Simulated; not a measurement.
# TbBi2O4I, a composed functional: a self-consistent calculation at fixed positions

Program: an electronic-structure code (development build), plane waves with its own PAW datasets. The cell is a known structure type with other elements put in, then strained and with its atoms displaced. It was generated, and needn't be a real material.

## Input

Lengths are in Å, energies in eV and positions fractional. Keys for the starting density, mixing and convergence are left out.

```yaml
crystal:
  lattice:
    - [4.031611, -0.111319, 0.011944]
    - [-0.111319, 4.091307, 0.098441]
    - [0.028825, 0.237577, 9.74139]
  atoms:
    - { symbol: Tb, position: [0.984317, 0.006084, 0.001794] }
    - { symbol: Bi, position: [0.49361, 0.505112, 0.736354] }
    - { symbol: Bi, position: [0.502282, 0.496117, 0.268781] }
    - { symbol: O, position: [0.496239, 0.01521, 0.848572] }
    - { symbol: O, position: [0.002818, 0.49136, 0.845326] }
    - { symbol: O, position: [0.520353, 0.996574, 0.159708] }
    - { symbol: O, position: [0.022225, 0.500762, 0.158166] }
    - { symbol: I, position: [0.997332, 0.986005, 0.503299] }
kpoints:
  mp_grid: { grid: [5, 5, 2], shift: [0.5, 0.5, 0.0] }
magnetization:
  spin_polarized: false
scf:
  occupations: { method: gaussian, width: 0.02 }
  lower_state_search: "off"
hamiltonian:
  pseudopotentials: { kind: paw }
  xc: { exchange: rpbe, correlation: lda }
basis:
  ecutwfc: 420
```

## Result

- Free energy: -44941.3088 eV per cell, -5617.6636 eV per atom (its zero depends on the PAW datasets)
- Energy extrapolated to zero smearing: -44941.3088 eV per cell
- Valence electrons: 90
- k-points at the start of the run: 26
- Spin: not polarised

Electrons near each atom are the smooth valence density's integral over a sphere (radii in Å: Tb 1.40, Bi 1.40, O 0.95, I 1.40). The spheres may overlap, only waves up to 11 Å⁻¹ are summed, and the values aren't ionic charges.

| Atom | Electrons |
|---|---|
| Tb 1 | 16.65 |
| Bi 2 | 12.64 |
| Bi 3 | 12.64 |
| O 4 | 5.67 |
| O 5 | 5.67 |
| O 6 | 5.67 |
| O 7 | 5.67 |
| I 8 | 15.19 |

Long-wave Fourier components of the smooth valence density, as its integral over the cell times exp(-iG·r), in electrons:

| h k l | d, Å | Re | Im |
|---|---|---|---|
| 0 0 1 | 9.733 | 12.0 | -0.07 |
| 0 0 2 | 4.866 | -1.47 | 0.10 |
| 0 1 0 | 4.083 | 6.49 | 0.01 |
| 1 0 0 | 4.027 | 6.46 | 1.05 |
| 0 1 1 | 3.832 | 3.70 | -2.00 |
| 1 0 1 | 3.732 | 4.00 | 1.12 |
| 1 0 -1 | 3.711 | 2.68 | 0.79 |
| 0 1 -1 | 3.701 | 3.36 | -1.89 |
| 0 0 3 | 3.244 | -12.1 | 1.05 |
| 0 1 2 | 3.206 | 40.3 | -0.56 |
| 1 0 2 | 3.115 | 38.3 | 0.28 |
| 1 0 -2 | 3.091 | 37.9 | 2.90 |
| 0 1 -2 | 3.055 | 36.9 | 1.69 |
| 1 -1 0 | 2.949 | 18.7 | 2.19 |

A later search on this cell and these settings reached a state 2.0 meV per atom lower, so the state above isn't the ground state.
